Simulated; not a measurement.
# Be3F6Pb2B2Sc6, PBE: a self-consistent calculation at fixed positions

Program: an electronic-structure code (development build), plane waves with its own PAW datasets. The cell is a stack of two films. It was generated, and needn't be a real material.

## Input

Lengths are in Å, energies in eV and positions fractional. Keys for the starting density, mixing and convergence are left out.

```yaml
crystal:
  lattice:
    - [4.644366, -0.006312, -0.014994]
    - [-0.006649, 4.937939, 0.001189]
    - [-0.04279, 0.003222, 13.308795]
  atoms:
    - { symbol: Be, position: [0.834489, 0.676172, 0.179917] }
    - { symbol: Be, position: [0.531885, 0.027118, 0.02182] }
    - { symbol: Be, position: [0.308456, 0.342582, 0.198425] }
    - { symbol: F, position: [0.131993, 0.549033, 0.162028] }
    - { symbol: F, position: [0.83496, 0.891391, 0.250086] }
    - { symbol: F, position: [0.196451, 0.2204, 0.300925] }
    - { symbol: F, position: [0.336424, 0.139884, 0.117497] }
    - { symbol: F, position: [0.720562, 0.784947, 0.07324] }
    - { symbol: F, position: [0.589944, 0.443769, 0.214835] }
    - { symbol: Pb, position: [0.68122, 0.873716, 0.421358] }
    - { symbol: Pb, position: [0.671746, 0.856875, 0.737862] }
    - { symbol: B, position: [0.183397, 0.365222, 0.576852] }
    - { symbol: B, position: [0.172411, 0.362094, 0.909765] }
    - { symbol: Sc, position: [0.195431, 0.361381, 0.419973] }
    - { symbol: Sc, position: [0.177951, 0.364356, 0.749229] }
    - { symbol: Sc, position: [0.648226, 0.363253, 0.573422] }
    - { symbol: Sc, position: [0.682729, 0.373884, 0.906319] }
    - { symbol: Sc, position: [0.203957, 0.861512, 0.582291] }
    - { symbol: Sc, position: [0.179214, 0.845527, 0.909507] }
kpoints:
  mp_grid: { grid: [4, 4, 2], shift: [0.5, 0.0, 0.0] }
magnetization:
  spin_polarized: false
scf:
  occupations: { method: fermi_dirac }
  lower_state_search: "off"
hamiltonian:
  pseudopotentials: { kind: paw }
  xc: pbe
basis:
  ecutwfc: 420
```

## Result

- Free energy: -42076.5389 eV per cell, -2214.5547 eV per atom (its zero depends on the PAW datasets)
- Energy extrapolated to zero smearing: -42076.4522 eV per cell
- Valence electrons: 148
- k-points at the start of the run: 16
- Spin: not polarised

Electrons near each atom are the smooth valence density's integral over a sphere (radii in Å: Be 1.31, F 0.96, Pb 1.40, B 1.15, Sc 1.40). The spheres may overlap, only waves up to 11 Å⁻¹ are summed, and the values aren't ionic charges.

| Atom | Electrons |
|---|---|
| Be 1 | 5.88 |
| Be 2 | 2.96 |
| Be 3 | 7.90 |
| F 4 | 6.89 |
| F 5 | 6.81 |
| F 6 | 6.89 |
| F 7 | 6.82 |
| F 8 | 6.78 |
| F 9 | 6.86 |
| Pb 10 | 12.07 |
| Pb 11 | 12.16 |
| B 12 | 3.01 |
| B 13 | 2.81 |
| Sc 14 | 10.39 |
| Sc 15 | 9.74 |
| Sc 16 | 9.71 |
| Sc 17 | 9.67 |
| Sc 18 | 9.57 |
| Sc 19 | 9.56 |

Long-wave Fourier components of the smooth valence density, as its integral over the cell times exp(-iG·r), in electrons:

| h k l | d, Å | Re | Im |
|---|---|---|---|
| 0 0 1 | 13.309 | -5.84 | -0.42 |
| 0 0 2 | 6.654 | -5.76 | -1.04 |
| 0 1 0 | 4.938 | -1.70 | -1.05 |
| 1 0 0 | 4.644 | -4.49 | -3.06 |
| 0 1 1 | 4.630 | -5.97 | 4.11 |
| 0 1 -1 | 4.629 | 0.65 | 3.26 |
| 0 0 3 | 4.436 | -12.7 | 4.23 |
| 1 0 -1 | 4.394 | 0.20 | 2.40 |
| 1 0 1 | 4.376 | 0.47 | -0.43 |
| 0 1 2 | 3.966 | 7.53 | 5.38 |
| 0 1 -2 | 3.965 | -1.86 | -0.63 |
| 1 0 -2 | 3.820 | -3.07 | -6.11 |
| 1 0 2 | 3.797 | -4.95 | 4.41 |
| 1 -1 0 | 3.388 | 19.8 | 4.03 |

This state isn't known to be the ground state.
